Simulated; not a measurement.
# Ga2As2, PBE: a self-consistent calculation at fixed positions

Program: an electronic-structure code (development build), plane waves with its own PAW datasets. The cell is strained, with displaced atoms. It was generated, and needn't be a real material.

## Input

Lengths are in Å, energies in eV and positions fractional. Keys for the starting density, mixing and convergence are left out.

```yaml
crystal:
  lattice:
    - [-2.653341, 5.484613, 2.797606]
    - [2.739711, 0.048634, 2.786708]
    - [2.780468, 2.801932, 0.007877]
  atoms:
    - { symbol: Ga, position: [0.021942, 0.993788, 0.041219] }
    - { symbol: Ga, position: [0.471559, 0.482596, 0.002726] }
    - { symbol: As, position: [0.144607, 0.388985, 0.196095] }
    - { symbol: As, position: [0.646118, 0.865005, 0.27867] }
kpoints:
  mp_grid: { grid: [3, 5, 6], shift: [0.5, 0.0, 0.5] }
magnetization:
  spin_polarized: false
scf:
  occupations: { method: fermi_dirac }
  lower_state_search: "off"
hamiltonian:
  pseudopotentials: { kind: paw }
  xc: pbe
basis:
  ecutwfc: 420
```

## Result

- Free energy: -17277.7960 eV per cell, -4319.4490 eV per atom (its zero depends on the PAW datasets)
- Energy extrapolated to zero smearing: -17277.7921 eV per cell
- Valence electrons: 56
- k-points at the start of the run: 45
- Spin: not polarised

Electrons near each atom are the smooth valence density's integral over a sphere (radii in Å: Ga 1.40, As 1.40). The spheres may overlap, only waves up to 11 Å⁻¹ are summed, and the values aren't ionic charges.

| Atom | Electrons |
|---|---|
| Ga 1 | 12.41 |
| Ga 2 | 12.51 |
| As 3 | 14.70 |
| As 4 | 14.23 |

Long-wave Fourier components of the smooth valence density, as its integral over the cell times exp(-iG·r), in electrons:

| h k l | d, Å | Re | Im |
|---|---|---|---|
| 1 0 0 | 6.319 | 0.11 | -3.56 |
| 1 0 1 | 3.352 | 3.17 | -9.40 |
| 0 1 1 | 3.339 | -2.85 | -5.89 |
| 0 1 0 | 3.338 | -1.11 | 0.46 |
| 1 1 1 | 3.227 | 19.2 | 20.0 |
| 0 0 1 | 3.215 | 20.1 | -22.9 |
| 2 0 0 | 3.159 | 12.4 | -19.5 |
| 1 -1 0 | 3.151 | 20.9 | 19.7 |
| 1 1 0 | 2.785 | -1.95 | 4.30 |
| 2 0 1 | 2.759 | -2.48 | 1.70 |
| 1 -1 -1 | 2.737 | -1.10 | 5.06 |
| 2 1 1 | 2.561 | -2.03 | -4.65 |
| 1 0 -1 | 2.543 | 2.62 | -4.37 |
| 2 -1 0 | 2.486 | -0.83 | -3.23 |

This state isn't known to be the ground state.
